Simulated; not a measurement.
# O2Li2Br2, r2SCAN: a self-consistent calculation at fixed positions

Program: an electronic-structure code (development build), plane waves with its own PAW datasets. The cell is a known structure type with other elements put in, then strained and with its atoms displaced. It was generated, and needn't be a real material.

## Input

Lengths are in Å, energies in eV and positions fractional. Keys for the starting density, mixing and convergence are left out.

```yaml
crystal:
  lattice:
    - [3.565944, 0.027454, -0.011866]
    - [0.027454, 3.621629, -0.024541]
    - [-0.026929, -0.055692, 8.109808]
  atoms:
    - { symbol: O, position: [0.004528, 0.980415, 0.00535] }
    - { symbol: O, position: [0.509959, 0.49277, 0.998352] }
    - { symbol: Li, position: [0.009968, 0.489881, 0.132246] }
    - { symbol: Li, position: [0.48742, 0.991392, 0.861497] }
    - { symbol: Br, position: [0.987832, 0.4819, 0.667394] }
    - { symbol: Br, position: [0.487945, 0.019425, 0.328746] }
kpoints:
  mp_grid: { grid: [5, 5, 3], shift: [0.5, 0.0, 0.5] }
magnetization:
  spin_polarized: false
scf:
  occupations: { method: fermi_dirac }
  lower_state_search: "off"
hamiltonian:
  pseudopotentials: { kind: paw }
  xc: r2scan
basis:
  ecutwfc: 500
```

## Result

- Free energy: -7129.6514 eV per cell, -1188.2752 eV per atom (its zero depends on the PAW datasets)
- Energy extrapolated to zero smearing: -7129.5056 eV per cell
- Valence electrons: 32
- k-points at the start of the run: 38
- Spin: not polarised

Electrons near each atom are the smooth valence density's integral over a sphere (radii in Å: O 0.95, Li 1.40, Br 1.40). The spheres may overlap, only waves up to 11 Å⁻¹ are summed, and the values aren't ionic charges.

| Atom | Electrons |
|---|---|
| O 1 | 5.31 |
| O 2 | 5.31 |
| Li 3 | 3.01 |
| Li 4 | 2.88 |
| Br 5 | 5.84 |
| Br 6 | 5.83 |

Long-wave Fourier components of the smooth valence density, as its integral over the cell times exp(-iG·r), in electrons:

| h k l | d, Å | Re | Im |
|---|---|---|---|
| 0 0 1 | 8.109 | 9.11 | -0.14 |
| 0 0 2 | 4.055 | 5.20 | -0.37 |
| 0 1 0 | 3.621 | -0.06 | -0.53 |
| 1 0 0 | 3.566 | 0.03 | -0.12 |
| 0 1 -1 | 3.323 | 0.15 | 3.86 |
| 0 1 1 | 3.290 | -0.19 | -2.36 |
| 1 0 -1 | 3.272 | 0.41 | -2.69 |
| 1 0 1 | 3.256 | -0.41 | 2.59 |
| 0 1 -2 | 2.719 | -0.12 | -6.32 |
| 0 0 3 | 2.703 | 9.58 | -0.29 |
| 1 0 -2 | 2.686 | -0.09 | 7.72 |
| 0 1 2 | 2.683 | -0.41 | 7.40 |
| 1 0 2 | 2.669 | 0.54 | -7.30 |
| 1 1 0 | 2.560 | 0.56 | -0.20 |

This state isn't known to be the ground state.
